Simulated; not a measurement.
# Bi4IO4LuTe3, PBE: a self-consistent calculation at fixed positions

Program: an electronic-structure code (development build), plane waves with its own PAW datasets. The cell is a stack of two films. It was generated, and needn't be a real material.

## Input

Lengths are in Å, energies in eV and positions fractional. Keys for the starting density, mixing and convergence are left out.

```yaml
crystal:
  lattice:
    - [4.222349, 0.020434, -0.038426]
    - [-0.051725, -10.089201, -0.004878]
    - [-0.076254, 0.003824, 8.29831]
  atoms:
    - { symbol: Bi, position: [0.980827, 0.924826, 0.100658] }
    - { symbol: Bi, position: [0.988713, 0.43942, 0.093439] }
    - { symbol: I, position: [0.4806, 0.681198, 0.29543] }
    - { symbol: O, position: [0.006297, 0.040002, 0.30459] }
    - { symbol: O, position: [0.488877, 0.03533, 0.096454] }
    - { symbol: O, position: [0.987503, 0.318726, 0.306013] }
    - { symbol: O, position: [0.505223, 0.317457, 0.09622] }
    - { symbol: Lu, position: [0.489481, 0.183541, 0.303339] }
    - { symbol: Bi, position: [0.019612, 0.036381, 0.51157] }
    - { symbol: Bi, position: [0.495297, 0.670592, 0.605298] }
    - { symbol: Te, position: [0.521906, 0.920147, 0.800453] }
    - { symbol: Te, position: [0.016395, 0.577921, 0.885524] }
    - { symbol: Te, position: [0.025553, 0.274957, 0.731428] }
kpoints:
  mp_grid: { grid: [4, 2, 2], shift: [0.5, 0.5, 0.5] }
magnetization:
  spin_polarized: false
scf:
  occupations: { method: fermi_dirac }
  lower_state_search: "off"
hamiltonian:
  pseudopotentials: { kind: paw }
  xc: pbe
basis:
  ecutwfc: 420
```

## Result

- Free energy: -95031.8071 eV per cell, -7310.1390 eV per atom (its zero depends on the PAW datasets)
- Energy extrapolated to zero smearing: -95031.7087 eV per cell
- Valence electrons: 174
- k-points at the start of the run: 8
- Spin: not polarised

Electrons near each atom are the smooth valence density's integral over a sphere (radii in Å: Bi 1.40, I 1.40, O 0.95, Lu 1.40, Te 1.40). The spheres may overlap, only waves up to 11 Å⁻¹ are summed, and the values aren't ionic charges.

| Atom | Electrons |
|---|---|
| Bi 1 | 12.72 |
| Bi 2 | 13.08 |
| I 3 | 15.18 |
| O 4 | 6.04 |
| O 5 | 5.56 |
| O 6 | 5.55 |
| O 7 | 5.54 |
| Lu 8 | 22.85 |
| Bi 9 | 13.57 |
| Bi 10 | 12.84 |
| Te 11 | 14.01 |
| Te 12 | 14.46 |
| Te 13 | 13.94 |

Long-wave Fourier components of the smooth valence density, as its integral over the cell times exp(-iG·r), in electrons:

| h k l | d, Å | Re | Im |
|---|---|---|---|
| 0 1 0 | 10.089 | 13.4 | -11.1 |
| 0 0 1 | 8.297 | 5.44 | -22.3 |
| 0 1 -1 | 6.412 | 6.13 | 12.2 |
| 0 1 1 | 6.405 | -32.1 | -5.53 |
| 0 2 0 | 5.044 | 0.10 | -16.2 |
| 0 2 -1 | 4.312 | 35.2 | 20.7 |
| 0 2 1 | 4.308 | 8.99 | 35.8 |
| 1 0 0 | 4.222 | -0.45 | -3.98 |
| 0 0 2 | 4.149 | -30.1 | 1.12 |
| 1 -1 0 | 3.908 | -9.02 | 15.9 |
| 1 1 0 | 3.881 | -12.5 | -13.1 |
| 0 1 -2 | 3.838 | -4.55 | 13.4 |
| 0 1 2 | 3.835 | -1.97 | 14.7 |
| 1 0 -1 | 3.791 | 15.3 | -14.0 |

This state isn't known to be the ground state.
